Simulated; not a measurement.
# Cs2InNaF6, Hartree-Fock: a self-consistent calculation at fixed positions

Program: an electronic-structure code (development build), plane waves with its own PAW datasets. The cell is strained, with displaced atoms. It was generated, and needn't be a real material.

## Input

Lengths are in Å, energies in eV and positions fractional. Keys for the starting density, mixing and convergence are left out.

```yaml
crystal:
  lattice:
    - [-0.070547, 4.486706, 4.375829]
    - [4.592073, -0.091998, 4.39728]
    - [4.493093, 4.409177, 0.006981]
  atoms:
    - { symbol: Cs, position: [0.232756, 0.25188, 0.263044] }
    - { symbol: Cs, position: [0.763668, 0.76184, 0.725181] }
    - { symbol: In, position: [0.9951, 0.98944, 0.020732] }
    - { symbol: Na, position: [0.544065, 0.493543, 0.471092] }
    - { symbol: F, position: [0.834996, 0.202126, 0.227127] }
    - { symbol: F, position: [0.209009, 0.800135, 0.227202] }
    - { symbol: F, position: [0.246458, 0.789119, 0.727402] }
    - { symbol: F, position: [0.774221, 0.237564, 0.75145] }
    - { symbol: F, position: [0.245393, 0.226786, 0.76199] }
    - { symbol: F, position: [0.782449, 0.745432, 0.257759] }
kpoints:
  mp_grid: { grid: [2, 2, 2], shift: [0, 0, 0] }
magnetization:
  spin_polarized: false
scf:
  occupations: { method: gaussian, width: 0.0233 }
hamiltonian:
  pseudopotentials: { kind: paw }
  xc: hf
basis:
  ecutwfc: 420
```

## Result

The hybrid ran on the mesh above. Its free energy and density were then corrected to a 4×4×4 mesh, by adding the change that a PBE run showed between the two meshes.

- Free energy: -23037.3268 eV per cell, -2303.7327 eV per atom (its zero depends on the PAW datasets)
- Valence electrons: 82
- k-points at the start of the run: 8
- Spin: not polarised

Electrons near each atom are the smooth valence density's integral over a sphere (radii in Å: Cs 1.40, In 1.40, Na 1.40, F 0.96). The spheres may overlap, only waves up to 11 Å⁻¹ are summed, and the values aren't ionic charges.

| Atom | Electrons |
|---|---|
| Cs 1 | 6.69 |
| Cs 2 | 6.69 |
| In 3 | 11.78 |
| Na 4 | 8.28 |
| F 5 | 6.89 |
| F 6 | 6.90 |
| F 7 | 6.81 |
| F 8 | 6.82 |
| F 9 | 6.83 |
| F 10 | 6.87 |

Long-wave Fourier components of the smooth valence density, as its integral over the cell times exp(-iG·r), in electrons:

| h k l | d, Å | Re | Im |
|---|---|---|---|
| 0 1 0 | 5.255 | 9.67 | 0.16 |
| 1 0 0 | 5.222 | 11.6 | 1.43 |
| 1 1 1 | 5.118 | 5.37 | 0.01 |
| 0 0 1 | 5.107 | 2.10 | -2.54 |
| 0 1 1 | 4.575 | 19.9 | -1.35 |
| 1 0 1 | 4.492 | 19.2 | -7.01 |
| 1 1 0 | 4.383 | 19.2 | -4.30 |
| 1 -1 0 | 3.267 | 12.7 | -3.15 |
| 1 2 1 | 3.175 | 10.2 | -1.10 |
| 1 0 -1 | 3.155 | 9.95 | 2.51 |
| 1 1 2 | 3.147 | 9.32 | -3.02 |
| 0 1 -1 | 3.142 | 9.49 | -0.90 |
| 2 1 1 | 3.132 | 9.06 | -4.81 |
| 0 2 1 | 2.778 | -0.01 | -3.22 |

This state isn't known to be the ground state.
